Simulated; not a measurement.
# Hf2W4, BLYP: a self-consistent calculation at fixed positions

Program: an electronic-structure code (development build), plane waves with its own PAW datasets. The cell matches entry 1538989 of the Crystallography Open Database, at 1.017 times its volume per atom.

## Input

Lengths are in Å, energies in eV and positions fractional. Keys for the starting density, mixing and convergence are left out.

```yaml
crystal:
  lattice:
    - [0.0, 3.81283946, 3.81283946]
    - [3.81283946, 0.0, 3.81283946]
    - [3.81283946, 3.81283946, 0.0]
  atoms:
    - { symbol: Hf, position: [0.0, 0.0, 0.0] }
    - { symbol: Hf, position: [0.25, 0.25, 0.25] }
    - { symbol: W, position: [0.625, 0.625, 0.625] }
    - { symbol: W, position: [0.125, 0.625, 0.625] }
    - { symbol: W, position: [0.625, 0.625, 0.125] }
    - { symbol: W, position: [0.625, 0.125, 0.625] }
kpoints:
  mp_grid: { grid: [4, 4, 4], shift: [0.0, 0.0, 0.0] }
magnetization:
  spin_polarized: false
scf:
  occupations: { method: methfessel_paxton, width: 0.0196 }
  lower_state_search: "off"
hamiltonian:
  pseudopotentials: { kind: paw }
  xc: blyp
basis:
  ecutwfc: 420
```

## Result

- Free energy: -73126.9070 eV per cell, -12187.8178 eV per atom (its zero depends on the PAW datasets)
- Energy extrapolated to zero smearing: -73126.9070 eV per cell
- Valence electrons: 108
- k-points at the start of the run: 8
- Spin: not polarised

Electrons near each atom are the smooth valence density's integral over a sphere (radii in Å: Hf 1.40, W 1.40). The spheres may overlap, only waves up to 11 Å⁻¹ are summed, and the values aren't ionic charges.

| Atom | Electrons |
|---|---|
| Hf 1 | 23.94 |
| Hf 2 | 23.94 |
| W 3 | 12.69 |
| W 4 | 12.69 |
| W 5 | 12.69 |
| W 6 | 12.69 |

Long-wave Fourier components of the smooth valence density, as its integral over the cell times exp(-iG·r), in electrons:

| h k l | d, Å | Re | Im |
|---|---|---|---|
| 0 1 0 | 4.403 | 6.69 | -6.69 |
| 1 0 0 | 4.403 | 6.69 | -6.69 |
| 0 0 1 | 4.403 | 6.69 | -6.69 |
| 1 1 1 | 4.403 | 6.69 | 6.69 |
| 0 1 -1 | 2.696 | 32.2 | 0.00 |
| 1 0 -1 | 2.696 | 32.2 | 0.00 |
| 1 2 1 | 2.696 | 32.2 | 0.00 |
| 1 -1 0 | 2.696 | 32.2 | 0.00 |
| 2 1 1 | 2.696 | 32.2 | 0.00 |
| 1 1 2 | 2.696 | 32.2 | 0.00 |
| 0 2 1 | 2.299 | 21.1 | 21.1 |
| 1 1 -1 | 2.299 | 21.1 | -21.1 |
| 1 2 0 | 2.299 | 21.1 | 21.1 |
| 2 0 1 | 2.299 | 21.1 | 21.1 |

This state isn't known to be the ground state.
